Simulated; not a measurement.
# NaS2Cs, r2SCAN: a self-consistent calculation at fixed positions

Program: an electronic-structure code (development build), plane waves with its own PAW datasets. The cell is a known structure type with other elements put in, at an estimated volume. It was generated, and needn't be a real material.

## Input

Lengths are in Å, energies in eV and positions fractional. Keys for the starting density, mixing and convergence are left out.

```yaml
crystal:
  lattice:
    - [4.056686, 0.0, 0.0]
    - [-2.028343, 3.513195, 0.0]
    - [0.0, -2.342126, 7.658602]
  atoms:
    - { symbol: Na, position: [0.5, 0.0, 0.5] }
    - { symbol: S, position: [0.2311, 0.4622, 0.6933] }
    - { symbol: S, position: [0.7689, 0.5378, 0.3067] }
    - { symbol: Cs, position: [0.0, 0.0, 0.0] }
kpoints:
  mp_grid: { grid: [5, 5, 3], shift: [0.0, 0.0, 0.0] }
magnetization:
  spin_polarized: false
scf:
  occupations: { method: tetrahedron }
  lower_state_search: "off"
hamiltonian:
  pseudopotentials: { kind: paw }
  xc: r2scan
basis:
  ecutwfc: 500
```

## Result

- Free energy: -8987.5836 eV per cell, -2246.8959 eV per atom (its zero depends on the PAW datasets)
- Valence electrons: 30
- k-points at the start of the run: 24
- Spin: not polarised

Electrons near each atom are the smooth valence density's integral over a sphere (radii in Å: Na 1.40, S 1.32, Cs 1.40). The spheres may overlap, only waves up to 11 Å⁻¹ are summed, and the values aren't ionic charges.

| Atom | Electrons |
|---|---|
| Na 1 | 8.37 |
| S 2 | 5.08 |
| S 3 | 5.08 |
| Cs 4 | 6.71 |

Long-wave Fourier components of the smooth valence density, as its integral over the cell times exp(-iG·r), in electrons:

| h k l | d, Å | Re | Im |
|---|---|---|---|
| 0 0 1 | 7.659 | -4.85 | 0.00 |
| 0 0 2 | 3.829 | 6.02 | 0.00 |
| 1 0 0 | 3.473 | -2.37 | 0.00 |
| 1 -1 0 | 3.473 | -2.37 | 0.00 |
| 0 1 -1 | 3.473 | -2.37 | 0.00 |
| 1 0 -1 | 3.360 | 4.57 | 0.00 |
| 1 -1 1 | 3.360 | 4.57 | 0.00 |
| 0 1 0 | 3.360 | 4.57 | 0.00 |
| 0 1 -2 | 2.997 | 14.3 | 0.00 |
| 1 0 1 | 2.997 | 14.3 | 0.00 |
| 1 -1 -1 | 2.997 | 14.3 | 0.00 |
| 0 1 1 | 2.791 | -1.46 | 0.00 |
| 1 0 -2 | 2.791 | -1.46 | 0.00 |
| 1 -1 2 | 2.791 | -1.46 | 0.00 |

This state isn't known to be the ground state.
